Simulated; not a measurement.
# CsBaAg5S2, PBE: a self-consistent calculation at fixed positions

Program: an electronic-structure code (development build), plane waves with its own PAW datasets. The cell is a crystal's, with a point defect. It was generated, and needn't be a real material.

## Input

Lengths are in Å, energies in eV and positions fractional. Keys for the starting density, mixing and convergence are left out.

```yaml
crystal:
  lattice:
    - [4.417729, 0.002875, -0.023285]
    - [0.002875, 4.316007, -0.080661]
    - [-0.061018, -0.211373, 11.317327]
  atoms:
    - { symbol: Cs, position: [0.504211, 0.492661, 0.509234] }
    - { symbol: Ba, position: [0.522835, 0.524785, 0.002327] }
    - { symbol: Ag, position: [0.990902, 0.013892, 0.005646] }
    - { symbol: Ag, position: [0.982932, 0.502582, 0.188128] }
    - { symbol: Ag, position: [0.484861, 0.014474, 0.190146] }
    - { symbol: Ag, position: [0.009435, 0.480735, 0.798263] }
    - { symbol: Ag, position: [0.509256, 0.003881, 0.804765] }
    - { symbol: S, position: [0.98566, 0.997462, 0.320569] }
    - { symbol: S, position: [0.993842, 0.002588, 0.677951] }
kpoints:
  mp_grid: { grid: [4, 4, 2], shift: [0.0, 0.5, 0.5] }
magnetization:
  spin_polarized: false
scf:
  occupations: { method: fermi_dirac }
  lower_state_search: "off"
hamiltonian:
  pseudopotentials: { kind: paw }
  xc: pbe
basis:
  ecutwfc: 420
```

## Result

- Free energy: -51378.0024 eV per cell, -5708.6669 eV per atom (its zero depends on the PAW datasets)
- Energy extrapolated to zero smearing: -51377.9319 eV per cell
- Valence electrons: 126
- k-points at the start of the run: 16
- Spin: not polarised

Electrons near each atom are the smooth valence density's integral over a sphere (radii in Å: Cs 1.40, Ba 1.40, Ag 1.40, S 1.32). The spheres may overlap, only waves up to 11 Å⁻¹ are summed, and the values aren't ionic charges.

| Atom | Electrons |
|---|---|
| Cs 1 | 6.69 |
| Ba 2 | 7.56 |
| Ag 3 | 18.12 |
| Ag 4 | 18.07 |
| Ag 5 | 18.04 |
| Ag 6 | 18.07 |
| Ag 7 | 18.03 |
| S 8 | 5.23 |
| S 9 | 5.29 |

Long-wave Fourier components of the smooth valence density, as its integral over the cell times exp(-iG·r), in electrons:

| h k l | d, Å | Re | Im |
|---|---|---|---|
| 0 0 1 | 11.311 | 39.8 | 0.40 |
| 0 0 2 | 5.655 | -26.7 | -5.17 |
| 1 0 0 | 4.418 | 13.0 | 2.57 |
| 0 1 0 | 4.314 | 13.0 | -4.08 |
| 1 0 -1 | 4.130 | 10.3 | 1.86 |
| 1 0 1 | 4.100 | 11.1 | 0.92 |
| 0 1 -1 | 4.082 | 10.4 | -0.49 |
| 0 1 1 | 3.981 | 12.5 | -2.19 |
| 0 0 3 | 3.770 | -28.3 | -5.35 |
| 1 0 -2 | 3.499 | 1.09 | 2.82 |
| 0 1 -2 | 3.493 | 1.68 | 0.87 |
| 1 0 2 | 3.464 | 1.29 | -0.39 |
| 0 1 2 | 3.370 | 2.54 | 2.43 |
| 1 1 0 | 3.088 | -26.4 | -1.98 |

This state isn't known to be the ground state.
